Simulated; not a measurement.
# Te6Cr2Ge2I6N2Li12, PBE: a self-consistent calculation at fixed positions

Program: an electronic-structure code (development build), plane waves with its own PAW datasets. The cell is a stack of two films. It was generated, and needn't be a real material.

## Input

Lengths are in Å, energies in eV and positions fractional. Keys for the starting density, mixing and convergence are left out.

```yaml
crystal:
  lattice:
    - [6.70817, -0.143838, 0.01511]
    - [3.478652, -5.804743, -0.127194]
    - [0.041747, 0.429894, 18.918039]
  atoms:
    - { symbol: Te, position: [0.932874, 0.439144, 0.197001] }
    - { symbol: Te, position: [0.296703, 0.697501, 0.196433] }
    - { symbol: Te, position: [0.57274, 0.0645, 0.201417] }
    - { symbol: Te, position: [0.293502, 0.016206, 0.010893] }
    - { symbol: Te, position: [0.894007, 0.768657, 0.013661] }
    - { symbol: Te, position: [0.640442, 0.398736, 0.01144] }
    - { symbol: Cr, position: [0.290281, 0.400321, 0.284249] }
    - { symbol: Cr, position: [0.614448, 0.714279, 0.291418] }
    - { symbol: Ge, position: [0.940318, 0.062005, 0.354172] }
    - { symbol: Ge, position: [0.956875, 0.044168, 0.224274] }
    - { symbol: I, position: [0.729607, 0.978804, 0.652581] }
    - { symbol: I, position: [0.400425, 0.660798, 0.941928] }
    - { symbol: I, position: [0.740053, 0.98057, 0.42998] }
    - { symbol: I, position: [0.399781, 0.664872, 0.724662] }
    - { symbol: I, position: [0.070029, 0.317384, 0.583971] }
    - { symbol: I, position: [0.729713, 0.996807, 0.864194] }
    - { symbol: "N", position: [0.397989, 0.671138, 0.51226] }
    - { symbol: "N", position: [0.068868, 0.318742, 0.796435] }
    - { symbol: Li, position: [0.176697, 0.780799, 0.562149] }
    - { symbol: Li, position: [0.849793, 0.43627, 0.847862] }
    - { symbol: Li, position: [0.287948, 0.547093, 0.453796] }
    - { symbol: Li, position: [0.950713, 0.204637, 0.744437] }
    - { symbol: Li, position: [0.64739, 0.516547, 0.454731] }
    - { symbol: Li, position: [0.306376, 0.226092, 0.746094] }
    - { symbol: Li, position: [0.511766, 0.803819, 0.561081] }
    - { symbol: Li, position: [0.193396, 0.439441, 0.849634] }
    - { symbol: Li, position: [0.290951, 0.889552, 0.454801] }
    - { symbol: Li, position: [0.947102, 0.572799, 0.739704] }
    - { symbol: Li, position: [0.534538, 0.422491, 0.55882] }
    - { symbol: Li, position: [0.197866, 0.090299, 0.843573] }
kpoints:
  mp_grid: { grid: [3, 3, 1], shift: [0.0, 0.5, 0.0] }
magnetization:
  spin_polarized: false
scf:
  occupations: { method: fermi_dirac }
  lower_state_search: "off"
hamiltonian:
  pseudopotentials: { kind: paw }
  xc: pbe
basis:
  ecutwfc: 420
```

## Result

- Free energy: -105520.4046 eV per cell, -3517.3468 eV per atom (its zero depends on the PAW datasets)
- Energy extrapolated to zero smearing: -105520.0598 eV per cell
- Valence electrons: 300
- k-points at the start of the run: 5
- Spin: not polarised

Electrons near each atom are the smooth valence density's integral over a sphere (radii in Å: Te 1.40, Cr 1.40, Ge 1.40, I 1.40, N 1.02, Li 1.40). The spheres may overlap, only waves up to 11 Å⁻¹ are summed, and the values aren't ionic charges.

| Atom | Electrons |
|---|---|
| Te 1 | 14.10 |
| Te 2 | 14.26 |
| Te 3 | 14.17 |
| Te 4 | 14.16 |
| Te 5 | 13.94 |
| Te 6 | 14.55 |
| Cr 7 | 13.02 |
| Cr 8 | 12.89 |
| Ge 9 | 13.13 |
| Ge 10 | 13.30 |
| I 11 | 15.16 |
| I 12 | 15.70 |
| I 13 | 15.25 |
| I 14 | 15.10 |
| I 15 | 15.10 |
| I 16 | 15.08 |
| N 17 | 5.16 |
| N 18 | 5.20 |
| Li 19 | 4.03 |
| Li 20 | 4.02 |
| Li 21 | 3.33 |
| Li 22 | 3.56 |
| Li 23 | 3.32 |
| Li 24 | 3.71 |
| Li 25 | 3.48 |
| Li 26 | 3.36 |
| Li 27 | 3.55 |
| Li 28 | 3.10 |
| Li 29 | 3.43 |
| Li 30 | 3.79 |

Long-wave Fourier components of the smooth valence density, as its integral over the cell times exp(-iG·r), in electrons:

| h k l | d, Å | Re | Im |
|---|---|---|---|
| 0 0 1 | 18.902 | 18.8 | -27.8 |
| 0 0 2 | 9.451 | -21.4 | -0.56 |
| 0 0 3 | 6.301 | 17.6 | 45.3 |
| 1 1 0 | 5.897 | 19.8 | 6.46 |
| 0 1 0 | 5.724 | 20.7 | 17.6 |
| 1 0 0 | 5.678 | -7.94 | 15.8 |
| 1 1 -1 | 5.660 | 1.55 | -1.05 |
| 1 1 1 | 5.600 | 9.68 | -15.8 |
| 0 1 -1 | 5.550 | -7.07 | 16.4 |
| 1 0 1 | 5.481 | -6.03 | -11.8 |
| 0 1 1 | 5.409 | -9.44 | 5.16 |
| 1 0 -1 | 5.397 | -16.3 | 2.67 |
| 1 1 -2 | 5.045 | 20.6 | -19.7 |
| 0 1 -2 | 5.000 | 7.64 | -3.22 |

This state isn't known to be the ground state.
